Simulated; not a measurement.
# Rh2NO3Al, a composed functional: a self-consistent calculation at fixed positions

Program: an electronic-structure code (development build), plane waves with its own PAW datasets. The cell is a known structure type with other elements put in, at an estimated volume. It was generated, and needn't be a real material.

## Input

Lengths are in Å, energies in eV and positions fractional. Keys for the starting density, mixing and convergence are left out.

```yaml
crystal:
  lattice:
    - [0.0, 3.291377, 0.0]
    - [3.291377, 0.0, 0.0]
    - [1.645689, 1.645689, -5.566227]
  atoms:
    - { symbol: Rh, position: [0.6517, 0.6517, 0.6966] }
    - { symbol: "N", position: [0.17, 0.17, 0.66] }
    - { symbol: O, position: [0.5086, 0.0086, 0.9828] }
    - { symbol: O, position: [0.0086, 0.5086, 0.9828] }
    - { symbol: Al, position: [0.0, 0.0, 0.0] }
    - { symbol: O, position: [0.8335, 0.8335, 0.333] }
    - { symbol: Rh, position: [0.3649, 0.3649, 0.2702] }
kpoints:
  mp_grid: { grid: [4, 4, 2], shift: [0, 0, 0] }
magnetization:
  spin_polarized: false
scf:
  occupations: { method: fermi_dirac }
hamiltonian:
  pseudopotentials: { kind: paw }
  xc: { preset: r2scan0, exx: 0.119 }
basis:
  ecutwfc: 500
```

## Result

The hybrid ran on the mesh above. Its free energy and density were then corrected to a 6×6×3 mesh, by adding the change that an r2SCAN run showed between the two meshes.

- Free energy: -15451.0977 eV per cell, -2207.2997 eV per atom (its zero depends on the PAW datasets)
- Valence electrons: 60
- k-points at the start of the run: 14
- Spin: not polarised

Electrons near each atom are the smooth valence density's integral over a sphere (radii in Å: Rh 1.40, N 1.02, O 0.95, Al 1.40). The spheres may overlap, only waves up to 11 Å⁻¹ are summed, and the values aren't ionic charges.

| Atom | Electrons |
|---|---|
| Rh 1 | 16.24 |
| N 2 | 4.76 |
| O 3 | 6.05 |
| O 4 | 6.05 |
| Al 5 | 7.34 |
| O 6 | 5.71 |
| Rh 7 | 16.15 |

Long-wave Fourier components of the smooth valence density, as its integral over the cell times exp(-iG·r), in electrons:

| h k l | d, Å | Re | Im |
|---|---|---|---|
| 0 0 1 | 5.566 | 1.04 | -0.49 |
| 0 1 0 | 3.156 | -9.05 | 1.56 |
| 0 1 1 | 3.156 | -9.05 | -1.57 |
| 1 0 0 | 3.156 | -9.05 | 1.56 |
| 1 0 1 | 3.156 | -9.05 | -1.57 |
| 0 0 2 | 2.783 | -12.2 | -1.06 |
| 0 1 2 | 2.462 | 9.51 | 2.33 |
| 0 1 -1 | 2.462 | 9.51 | -2.33 |
| 1 0 2 | 2.462 | 9.51 | 2.33 |
| 1 0 -1 | 2.462 | 9.51 | -2.33 |
| 1 1 1 | 2.327 | 15.3 | 0.00 |
| 1 -1 0 | 2.327 | 15.3 | 0.00 |
| 1 1 0 | 2.147 | -13.0 | 2.03 |
| 1 1 2 | 2.147 | -13.0 | -2.02 |

This state isn't known to be the ground state.
